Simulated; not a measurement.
# SbFe2Na3O6, RPBE: a self-consistent calculation at fixed positions

Program: an electronic-structure code (development build), plane waves with its own PAW datasets. The cell is strained, with displaced atoms. It was generated, and needn't be a real material.

## Input

Lengths are in Å, energies in eV and positions fractional. Keys for the starting density, mixing and convergence are left out.

```yaml
crystal:
  lattice:
    - [2.834099, 4.717502, 0.012639]
    - [2.698637, -4.639225, 0.014202]
    - [1.822807, 0.027083, -5.438063]
  atoms:
    - { symbol: Sb, position: [0.971955, 0.020039, 0.004686] }
    - { symbol: Fe, position: [0.730094, 0.398218, 0.980713] }
    - { symbol: Fe, position: [0.320858, 0.650603, 0.953082] }
    - { symbol: Na, position: [0.489191, 0.523285, 0.468374] }
    - { symbol: Na, position: [0.834338, 0.217301, 0.499861] }
    - { symbol: Na, position: [0.148386, 0.847641, 0.493152] }
    - { symbol: O, position: [0.593013, 0.902471, 0.215873] }
    - { symbol: O, position: [0.095389, 0.37993, 0.765485] }
    - { symbol: O, position: [0.37219, 0.060321, 0.811391] }
    - { symbol: O, position: [0.971775, 0.633587, 0.21508] }
    - { symbol: O, position: [0.731982, 0.801305, 0.835957] }
    - { symbol: O, position: [0.285509, 0.258258, 0.19435] }
kpoints:
  mp_grid: { grid: [4, 4, 4], shift: [0.5, 0.0, 0.0] }
magnetization:
  spin_polarized: true
scf:
  occupations: { method: fermi_dirac }
hamiltonian:
  pseudopotentials: { kind: paw }
  xc: rpbe
basis:
  ecutwfc: 420
```

## Result

- Free energy: -23344.7631 eV per cell, -1945.3969 eV per atom (its zero depends on the PAW datasets)
- Energy extrapolated to zero smearing: -23344.7182 eV per cell
- Valence electrons: 110
- k-points at the start of the run: 32
- Spin: collinear
- Total spin moment of the cell: about 8.1 μB

Electrons near each atom are the smooth valence density's integral over a sphere (radii in Å: Sb 1.40, Fe 1.40, Na 1.40, O 0.95). The spheres may overlap, only waves up to 11 Å⁻¹ are summed, and the values aren't ionic charges. The spin moments are the program's own, from other spheres that don't overlap.

| Atom | Electrons | Spin moment, μB |
|---|---|---|
| Sb 1 | 13.98 | 0.00 |
| Fe 2 | 15.22 | 3.26 |
| Fe 3 | 15.64 | 3.36 |
| Na 4 | 8.60 | 0.00 |
| Na 5 | 8.47 | 0.00 |
| Na 6 | 8.48 | 0.00 |
| O 7 | 5.69 | 0.08 |
| O 8 | 5.80 | 0.11 |
| O 9 | 5.62 | 0.14 |
| O 10 | 5.65 | 0.15 |
| O 11 | 5.86 | 0.10 |
| O 12 | 5.63 | 0.12 |

Long-wave Fourier components of the smooth valence density, as its integral over the cell times exp(-iG·r), in electrons:

| h k l | d, Å | Re | Im |
|---|---|---|---|
| 0 0 1 | 5.447 | 25.8 | 2.75 |
| 1 -1 0 | 4.677 | -0.68 | 4.96 |
| 1 0 0 | 4.634 | 4.18 | 0.18 |
| 0 1 0 | 4.528 | -5.66 | 2.44 |
| 1 0 1 | 4.139 | 3.74 | 3.45 |
| 0 1 1 | 4.062 | -1.97 | 1.50 |
| 1 -1 1 | 3.549 | -3.84 | -0.60 |
| 1 -1 -1 | 3.547 | 5.07 | 5.86 |
| 1 0 -1 | 3.128 | -1.60 | 3.18 |
| 0 1 -1 | 3.096 | -4.57 | 2.89 |
| 0 0 2 | 2.723 | 25.8 | 12.4 |
| 1 1 1 | 2.723 | 5.00 | -0.30 |
| 2 -1 0 | 2.714 | 2.92 | -6.06 |
| 1 0 2 | 2.696 | 3.95 | -0.35 |

This state isn't known to be the ground state.
